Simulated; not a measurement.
# Pt3S4Cs2, PBE: a self-consistent calculation at fixed positions

Program: an electronic-structure code (development build), plane waves with its own PAW datasets. The cell matches entry 1537353 of the Crystallography Open Database, at 1.012 times its volume per atom.

## Input

Lengths are in Å, energies in eV and positions fractional. Keys for the starting density, mixing and convergence are left out.

```yaml
crystal:
  lattice:
    - [-5.452009, 0.0, 3.20795]
    - [5.452009, 0.0, 3.20795]
    - [0.0, 6.827562, 3.20795]
  atoms:
    - { symbol: Pt, position: [0.0, 0.0, 0.0] }
    - { symbol: S, position: [0.719, 0.049, 0.232] }
    - { symbol: S, position: [0.281, 0.951, 0.768] }
    - { symbol: S, position: [0.951, 0.281, 0.768] }
    - { symbol: S, position: [0.049, 0.719, 0.232] }
    - { symbol: Pt, position: [0.0, 0.5, 0.0] }
    - { symbol: Pt, position: [0.5, 0.0, 0.0] }
    - { symbol: Cs, position: [0.658, 0.658, 0.684] }
    - { symbol: Cs, position: [0.342, 0.342, 0.316] }
kpoints:
  mp_grid: { grid: [4, 4, 3], shift: [0.0, 0.0, 0.0] }
magnetization:
  spin_polarized: false
scf:
  occupations: { method: fermi_dirac }
  lower_state_search: "off"
hamiltonian:
  pseudopotentials: { kind: paw }
  xc: pbe
total_charge: 2
basis:
  ecutwfc: 420
```

## Result

- Free energy: -52541.0865 eV per cell, -5837.8985 eV per atom (its zero depends on the PAW datasets)
- Energy extrapolated to zero smearing: -52540.9367 eV per cell
- Valence electrons: 94
- k-points at the start of the run: 17
- Spin: not polarised

Electrons near each atom are the smooth valence density's integral over a sphere (radii in Å: Pt 1.40, S 1.32, Cs 1.40). The spheres may overlap, only waves up to 11 Å⁻¹ are summed, and the values aren't ionic charges.

| Atom | Electrons |
|---|---|
| Pt 1 | 16.91 |
| S 2 | 5.26 |
| S 3 | 5.26 |
| S 4 | 5.26 |
| S 5 | 5.26 |
| Pt 6 | 16.82 |
| Pt 7 | 16.82 |
| Cs 8 | 6.64 |
| Cs 9 | 6.64 |

Long-wave Fourier components of the smooth valence density, as its integral over the cell times exp(-iG·r), in electrons:

| h k l | d, Å | Re | Im |
|---|---|---|---|
| 0 0 1 | 6.828 | 45.0 | 0.00 |
| 1 -1 0 | 5.452 | -11.7 | 0.00 |
| 0 1 0 | 5.125 | 15.1 | 0.00 |
| 0 1 1 | 5.125 | 15.1 | 0.00 |
| 1 0 0 | 5.125 | 15.1 | 0.00 |
| 1 0 1 | 5.125 | 15.1 | 0.00 |
| 1 -1 1 | 4.260 | -18.5 | 0.00 |
| 1 -1 -1 | 4.260 | -18.5 | 0.00 |
| 0 1 2 | 3.514 | 16.2 | 0.00 |
| 0 1 -1 | 3.514 | 16.2 | 0.00 |
| 1 0 2 | 3.514 | 16.2 | 0.00 |
| 1 0 -1 | 3.514 | 16.2 | 0.00 |
| 0 0 2 | 3.414 | 18.8 | 0.00 |
| 1 1 1 | 3.208 | 6.61 | 0.00 |

This state isn't known to be the ground state.
